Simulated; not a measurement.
# S8Cu4Cd2Ge2, RPBE: a self-consistent calculation at fixed positions

Program: an electronic-structure code (development build), plane waves with its own PAW datasets. The cell is a crystal's, with a point defect. It was generated, and needn't be a real material.

## Input

Lengths are in Å, energies in eV and positions fractional. Keys for the starting density, mixing and convergence are left out.

```yaml
crystal:
  lattice:
    - [7.542351, -0.000907, 0.102161]
    - [-0.000773, 6.768956, 0.059653]
    - [0.08366, 0.057323, 6.351029]
  atoms:
    - { symbol: S, position: [0.231892, 0.346541, 0.352027] }
    - { symbol: S, position: [0.270147, 0.650065, 0.873379] }
    - { symbol: S, position: [0.772502, 0.343559, 0.357821] }
    - { symbol: Cu, position: [0.732596, 0.646167, 0.864161] }
    - { symbol: S, position: [0.994294, 0.194798, 0.840527] }
    - { symbol: S, position: [0.49742, 0.810281, 0.334759] }
    - { symbol: S, position: [0.252162, 0.323506, 0.001153] }
    - { symbol: Cu, position: [0.258204, 0.668586, 0.502947] }
    - { symbol: Cu, position: [0.754408, 0.318023, 0.996536] }
    - { symbol: Cu, position: [0.755069, 0.671754, 0.494619] }
    - { symbol: S, position: [0.986838, 0.844309, 0.402451] }
    - { symbol: S, position: [0.505148, 0.139349, 0.909385] }
    - { symbol: Cd, position: [0.990739, 0.841475, 0.996934] }
    - { symbol: Cd, position: [0.503031, 0.16471, 0.496752] }
    - { symbol: Ge, position: [0.001925, 0.184274, 0.485639] }
    - { symbol: Ge, position: [0.507651, 0.82645, 0.98414] }
kpoints:
  mp_grid: { grid: [3, 3, 3], shift: [0.5, 0.5, 0.0] }
magnetization:
  spin_polarized: false
scf:
  occupations: { method: fermi_dirac }
  lower_state_search: "off"
hamiltonian:
  pseudopotentials: { kind: paw }
  xc: rpbe
basis:
  ecutwfc: 420
```

## Result

- Free energy: -58890.7640 eV per cell, -3680.6727 eV per atom (its zero depends on the PAW datasets)
- Energy extrapolated to zero smearing: -58890.6545 eV per cell
- Valence electrons: 192
- k-points at the start of the run: 14
- Spin: not polarised

Electrons near each atom are the smooth valence density's integral over a sphere (radii in Å: S 1.32, Cu 1.40, Cd 1.40, Ge 1.40). The spheres may overlap, only waves up to 11 Å⁻¹ are summed, and the values aren't ionic charges.

| Atom | Electrons |
|---|---|
| S 1 | 5.50 |
| S 2 | 5.40 |
| S 3 | 5.49 |
| Cu 4 | 18.63 |
| S 5 | 5.47 |
| S 6 | 5.47 |
| S 7 | 5.35 |
| Cu 8 | 18.55 |
| Cu 9 | 18.70 |
| Cu 10 | 18.63 |
| S 11 | 5.45 |
| S 12 | 5.49 |
| Cd 13 | 18.74 |
| Cd 14 | 18.70 |
| Ge 15 | 13.30 |
| Ge 16 | 13.41 |

Long-wave Fourier components of the smooth valence density, as the integral over the cell of the density times exp(-iG·r), in electrons:

| h k l | d, Å | Re | Im |
|---|---|---|---|
| 1 0 0 | 7.540 | -1.24 | 28.3 |
| 0 1 0 | 6.768 | -6.51 | 20.2 |
| 0 0 1 | 6.349 | -3.42 | 9.01 |
| 1 -1 0 | 5.038 | -0.24 | -13.9 |
| 1 1 0 | 5.035 | 0.55 | -8.55 |
| 1 0 1 | 4.922 | -3.42 | 20.3 |
| 1 0 -1 | 4.794 | 15.4 | 23.5 |
| 0 1 1 | 4.672 | -6.17 | 0.59 |
| 0 1 -1 | 4.590 | 12.8 | 11.8 |
| 1 1 1 | 4.006 | 16.3 | -16.2 |
| 1 -1 1 | 3.955 | 6.08 | -1.72 |
| 1 -1 -1 | 3.938 | -2.96 | -15.3 |
| 1 1 -1 | 3.887 | 2.98 | -5.16 |
| 2 0 0 | 3.770 | -10.8 | 1.91 |

This state isn't known to be the ground state.
